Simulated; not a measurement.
# H2Dy, a composed functional: a self-consistent calculation at fixed positions

Program: an electronic-structure code (development build), plane waves with its own PAW datasets. The cell is a known structure type with other elements put in, then strained and with its atoms displaced. It was generated, and needn't be a real material.

## Input

Lengths are in Å, energies in eV and positions fractional. Keys for the starting density, mixing and convergence are left out.

```yaml
crystal:
  lattice:
    - [3.361359, -0.005865, 0.04423]
    - [-1.685759, 2.935203, -0.050719]
    - [0.047579, -0.03553, 3.731332]
  atoms:
    - { symbol: H, position: [0.356904, 0.669971, 0.518696] }
    - { symbol: H, position: [0.674651, 0.346181, 0.5133] }
    - { symbol: Dy, position: [0.997343, 0.003554, 0.012302] }
kpoints:
  mp_grid: { grid: [6, 6, 5], shift: [0.5, 0.5, 0.5] }
magnetization:
  spin_polarized: false
scf:
  occupations: { method: gaussian, width: 0.0142 }
  lower_state_search: "off"
hamiltonian:
  pseudopotentials: { kind: paw }
  xc: { exchange: rpbe, correlation: pbe }
basis:
  ecutwfc: 420
```

## Result

- Free energy: -10644.6060 eV per cell, -3548.2020 eV per atom (its zero depends on the PAW datasets)
- Energy extrapolated to zero smearing: -10644.6054 eV per cell
- Valence electrons: 22
- k-points at the start of the run: 90
- Spin: not polarised

Electrons near each atom are the smooth valence density's integral over a sphere (radii in Å: H 0.66, Dy 1.40). The spheres may overlap, only waves up to 11 Å⁻¹ are summed, and the values aren't ionic charges.

| Atom | Electrons |
|---|---|
| H 1 | 0.57 |
| H 2 | 0.57 |
| Dy 3 | 17.91 |

Long-wave Fourier components of the smooth valence density, as the integral over the cell of the density times exp(-iG·r), in electrons:

| h k l | d, Å | Re | Im |
|---|---|---|---|
| 0 0 1 | 3.730 | 12.9 | -0.96 |
| 0 1 0 | 2.932 | 11.7 | -0.24 |
| 1 -1 0 | 2.920 | 11.8 | 0.52 |
| 1 0 0 | 2.912 | 11.6 | 0.29 |
| 1 -1 1 | 2.336 | 10.8 | -0.47 |
| 0 1 -1 | 2.327 | 10.9 | 0.60 |
| 1 0 1 | 2.310 | 10.8 | -0.74 |
| 0 1 1 | 2.284 | 10.6 | -1.09 |
| 1 0 -1 | 2.281 | 10.6 | 0.95 |
| 1 -1 -1 | 2.264 | 10.5 | 1.19 |
| 0 0 2 | 1.865 | 8.59 | -1.38 |
| 1 -2 0 | 1.692 | 7.47 | 0.42 |
| 1 1 0 | 1.687 | 7.44 | -0.13 |
| 2 -1 0 | 1.680 | 7.38 | 0.29 |

This state isn't known to be the ground state. Spin polarisation was switched off, and a magnetic state may lie much lower.
